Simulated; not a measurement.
# O6Sr4Ge2, a composed functional: a self-consistent calculation at fixed positions

Program: an electronic-structure code (development build), plane waves with its own PAW datasets. The cell is a known structure type with other elements put in, at an estimated volume. It was generated, and needn't be a real material.

## Input

Lengths are in Å, energies in eV and positions fractional. Keys for the starting density, mixing and convergence are left out.

```yaml
crystal:
  lattice:
    - [6.619653, 0.0, 0.0]
    - [3.309827, -5.782869, 0.0]
    - [0.0, 0.0, -5.233897]
  atoms:
    - { symbol: O, position: [0.421, 0.726, 0.0] }
    - { symbol: O, position: [0.579, 0.274, 0.5] }
    - { symbol: O, position: [0.853, 0.726, 0.5] }
    - { symbol: O, position: [0.147, 0.274, 0.0] }
    - { symbol: Sr, position: [0.503, 0.66, 0.445] }
    - { symbol: Sr, position: [0.497, 0.34, 0.945] }
    - { symbol: Sr, position: [0.837, 0.66, 0.945] }
    - { symbol: Sr, position: [0.163, 0.34, 0.445] }
    - { symbol: Ge, position: [0.14, 0.0, 0.875] }
    - { symbol: Ge, position: [0.86, 0.0, 0.375] }
    - { symbol: O, position: [0.14, 0.0, 0.5] }
    - { symbol: O, position: [0.86, 0.0, 0.0] }
kpoints:
  mp_grid: { grid: [3, 3, 4], shift: [0.0, 0.0, 0.5] }
magnetization:
  spin_polarized: false
scf:
  occupations: { method: gaussian, width: 0.2614 }
  lower_state_search: "off"
hamiltonian:
  pseudopotentials: { kind: paw }
  xc: { exchange: pbe, correlation: pbe }
basis:
  ecutwfc: 420
```

## Result

- Free energy: -26176.6193 eV per cell, -2181.3849 eV per atom (its zero depends on the PAW datasets)
- Energy extrapolated to zero smearing: -26176.5337 eV per cell
- Valence electrons: 104
- k-points at the start of the run: 8
- Spin: not polarised

Electrons near each atom are the smooth valence density's integral over a sphere (radii in Å: O 0.95, Sr 1.40, Ge 1.40). The spheres may overlap, only waves up to 11 Å⁻¹ are summed, and the values aren't ionic charges.

| Atom | Electrons |
|---|---|
| O 1 | 5.67 |
| O 2 | 5.67 |
| O 3 | 5.67 |
| O 4 | 5.67 |
| Sr 5 | 8.24 |
| Sr 6 | 8.24 |
| Sr 7 | 8.24 |
| Sr 8 | 8.24 |
| Ge 9 | 13.49 |
| Ge 10 | 13.49 |
| O 11 | 5.73 |
| O 12 | 5.73 |

Long-wave Fourier components of the smooth valence density, as its integral over the cell times exp(-iG·r), in electrons:

| h k l | d, Å | Re | Im |
|---|---|---|---|
| 0 1 0 | 5.783 | 15.9 | 0.00 |
| 1 0 0 | 5.745 | 12.3 | 0.00 |
| 1 1 0 | 5.745 | 12.3 | 0.00 |
| 1 0 1 | 3.869 | 8.36 | -7.58 |
| 1 0 -1 | 3.869 | -8.36 | -7.58 |
| 1 1 1 | 3.869 | 8.36 | -7.58 |
| 1 1 -1 | 3.869 | -8.36 | -7.58 |
| 1 2 0 | 3.331 | 33.1 | 0.00 |
| 1 -1 0 | 3.331 | 33.1 | 0.00 |
| 2 1 0 | 3.310 | -33.9 | 0.00 |
| 0 2 0 | 2.891 | 2.91 | 0.00 |
| 2 0 0 | 2.873 | 2.06 | 0.00 |
| 2 2 0 | 2.873 | 2.06 | 0.00 |
| 1 2 1 | 2.810 | 15.1 | -2.93 |

This state isn't known to be the ground state.
